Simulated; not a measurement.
# K2Mg2F6, a composed functional: a self-consistent calculation at fixed positions

Program: an electronic-structure code (development build), plane waves with its own PAW datasets. The cell is a slab in vacuum. It was generated, and needn't be a real material.

## Input

Lengths are in Å, energies in eV and positions fractional. Keys for the starting density, mixing and convergence are left out.

```yaml
crystal:
  lattice:
    - [4.1666, 0.0, 0.0]
    - [0.007133, -4.075558, 0.0]
    - [0.0, 0.0, 20.336961]
  atoms:
    - { symbol: K, position: [0.491422, 0.51176, 0.146709] }
    - { symbol: K, position: [0.499536, 0.507835, 0.341418] }
    - { symbol: Mg, position: [0.997984, 0.995681, 0.046349] }
    - { symbol: Mg, position: [0.989383, 0.998188, 0.244032] }
    - { symbol: F, position: [0.509421, 0.016036, 0.044891] }
    - { symbol: F, position: [0.496007, 0.012179, 0.242819] }
    - { symbol: F, position: [0.981873, 0.000823, 0.145791] }
    - { symbol: F, position: [0.989496, 0.00789, 0.345229] }
    - { symbol: F, position: [0.997401, 0.545835, 0.046051] }
    - { symbol: F, position: [0.009907, 0.49247, 0.244132] }
kpoints:
  mp_grid: { grid: [4, 5, 1], shift: [0.0, 0.5, 0.0] }
magnetization:
  spin_polarized: false
scf:
  occupations: { method: fermi_dirac }
  lower_state_search: "off"
hamiltonian:
  pseudopotentials: { kind: paw }
  xc: { exchange: rpbe, correlation: pbe }
basis:
  ecutwfc: 420
```

## Result

- Free energy: -11814.7060 eV per cell, -1181.4706 eV per atom (its zero depends on the PAW datasets)
- Energy extrapolated to zero smearing: -11814.7060 eV per cell
- Valence electrons: 80
- k-points at the start of the run: 11
- Spin: not polarised

Electrons near each atom are the smooth valence density's integral over a sphere (radii in Å: K 1.40, Mg 1.40, F 0.96). The spheres may overlap, only waves up to 11 Å⁻¹ are summed, and the values aren't ionic charges.

| Atom | Electrons |
|---|---|
| K 1 | 7.84 |
| K 2 | 7.82 |
| Mg 3 | 9.49 |
| Mg 4 | 9.53 |
| F 5 | 6.73 |
| F 6 | 6.75 |
| F 7 | 6.76 |
| F 8 | 6.70 |
| F 9 | 6.76 |
| F 10 | 6.76 |

Long-wave Fourier components of the smooth valence density, as its integral over the cell times exp(-iG·r), in electrons:

| h k l | d, Å | Re | Im |
|---|---|---|---|
| 0 0 1 | 20.337 | 24.7 | -56.4 |
| 0 0 2 | 10.168 | -13.8 | -15.2 |
| 0 0 3 | 6.779 | 12.9 | -2.92 |
| 0 0 4 | 5.084 | 8.80 | -19.2 |
| 1 0 0 | 4.167 | 15.6 | 1.35 |
| 1 0 1 | 4.082 | 8.21 | -9.47 |
| 1 0 -1 | 4.082 | 6.67 | 10.6 |
| 0 1 0 | 4.076 | 15.9 | 1.15 |
| 0 0 5 | 4.067 | 2.60 | -15.4 |
| 0 1 1 | 3.996 | 7.82 | -8.47 |
| 0 1 -1 | 3.996 | 7.72 | 11.6 |
| 1 0 2 | 3.856 | -0.78 | -4.34 |
| 1 0 -2 | 3.856 | -1.38 | 4.89 |
| 0 1 2 | 3.783 | 0.28 | -3.09 |

This state isn't known to be the ground state.
